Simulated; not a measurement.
# Er4Ta4Au4, a composed functional: a self-consistent calculation at fixed positions

Program: an electronic-structure code (development build), plane waves with its own PAW datasets. The cell is disordered. It was generated, and needn't be a real material.

## Input

Lengths are in Å, energies in eV and positions fractional. Keys for the starting density, mixing and convergence are left out.

```yaml
crystal:
  lattice:
    - [4.702946, 1.753554, -0.083534]
    - [-4.035381, 5.510653, -0.941944]
    - [-0.576127, -0.297422, 7.276698]
  atoms:
    - { symbol: Er, position: [0.458899, 0.273692, 0.851047] }
    - { symbol: Er, position: [0.126169, 0.428461, 0.554614] }
    - { symbol: Er, position: [0.439232, 0.470918, 0.228836] }
    - { symbol: Er, position: [0.724225, 0.666242, 0.611135] }
    - { symbol: Ta, position: [0.877915, 0.093619, 0.740297] }
    - { symbol: Ta, position: [0.541105, 0.195329, 0.46823] }
    - { symbol: Ta, position: [0.066987, 0.883957, 0.001482] }
    - { symbol: Ta, position: [0.499272, 0.726627, 0.948139] }
    - { symbol: Au, position: [0.996738, 0.489824, 0.901614] }
    - { symbol: Au, position: [0.316125, 0.822739, 0.314231] }
    - { symbol: Au, position: [0.989834, 0.163144, 0.238179] }
    - { symbol: Au, position: [0.839291, 0.825404, 0.301626] }
kpoints:
  mp_grid: { grid: [4, 3, 3], shift: [0.5, 0.5, 0.5] }
magnetization:
  spin_polarized: false
scf:
  occupations: { method: cold, width: 0.0435 }
  lower_state_search: "off"
hamiltonian:
  pseudopotentials: { kind: paw }
  xc: { exchange: { rpbe: 0.86, pbe: 0.14 }, correlation: pbe }
basis:
  ecutwfc: 420
```

## Result

- Free energy: -140791.4948 eV per cell, -11732.6246 eV per atom (its zero depends on the PAW datasets)
- Energy extrapolated to zero smearing: -140791.5043 eV per cell
- Valence electrons: 216
- k-points at the start of the run: 18
- Spin: not polarised

Electrons near each atom are the smooth valence density's integral over a sphere (radii in Å: Er 1.40, Ta 1.40, Au 1.40). The spheres may overlap, only waves up to 11 Å⁻¹ are summed, and the values aren't ionic charges.

| Atom | Electrons |
|---|---|
| Er 1 | 20.41 |
| Er 2 | 20.49 |
| Er 3 | 20.51 |
| Er 4 | 20.42 |
| Ta 5 | 11.33 |
| Ta 6 | 11.29 |
| Ta 7 | 11.55 |
| Ta 8 | 11.38 |
| Au 9 | 18.25 |
| Au 10 | 18.31 |
| Au 11 | 18.24 |
| Au 12 | 18.51 |

Long-wave Fourier components of the smooth valence density, as its integral over the cell times exp(-iG·r), in electrons:

| h k l | d, Å | Re | Im |
|---|---|---|---|
| 0 0 1 | 7.175 | -6.42 | -10.9 |
| 0 1 0 | 6.562 | -23.5 | 1.82 |
| 0 1 -1 | 5.272 | -14.3 | 17.4 |
| 1 0 0 | 4.788 | 4.99 | -0.95 |
| 1 -1 0 | 4.526 | 29.4 | 12.0 |
| 0 1 1 | 4.503 | 20.9 | -21.1 |
| 1 0 -1 | 4.276 | 14.7 | -11.7 |
| 1 -1 -1 | 3.877 | -13.8 | 4.11 |
| 1 -1 1 | 3.782 | 10.6 | -24.8 |
| 1 0 1 | 3.742 | -15.4 | -7.32 |
| 0 0 2 | 3.588 | -20.3 | 20.2 |
| 1 1 0 | 3.432 | -4.04 | 12.4 |
| 0 1 -2 | 3.379 | -19.9 | -6.00 |
| 1 1 -1 | 3.347 | 26.5 | 35.1 |

This state isn't known to be the ground state.
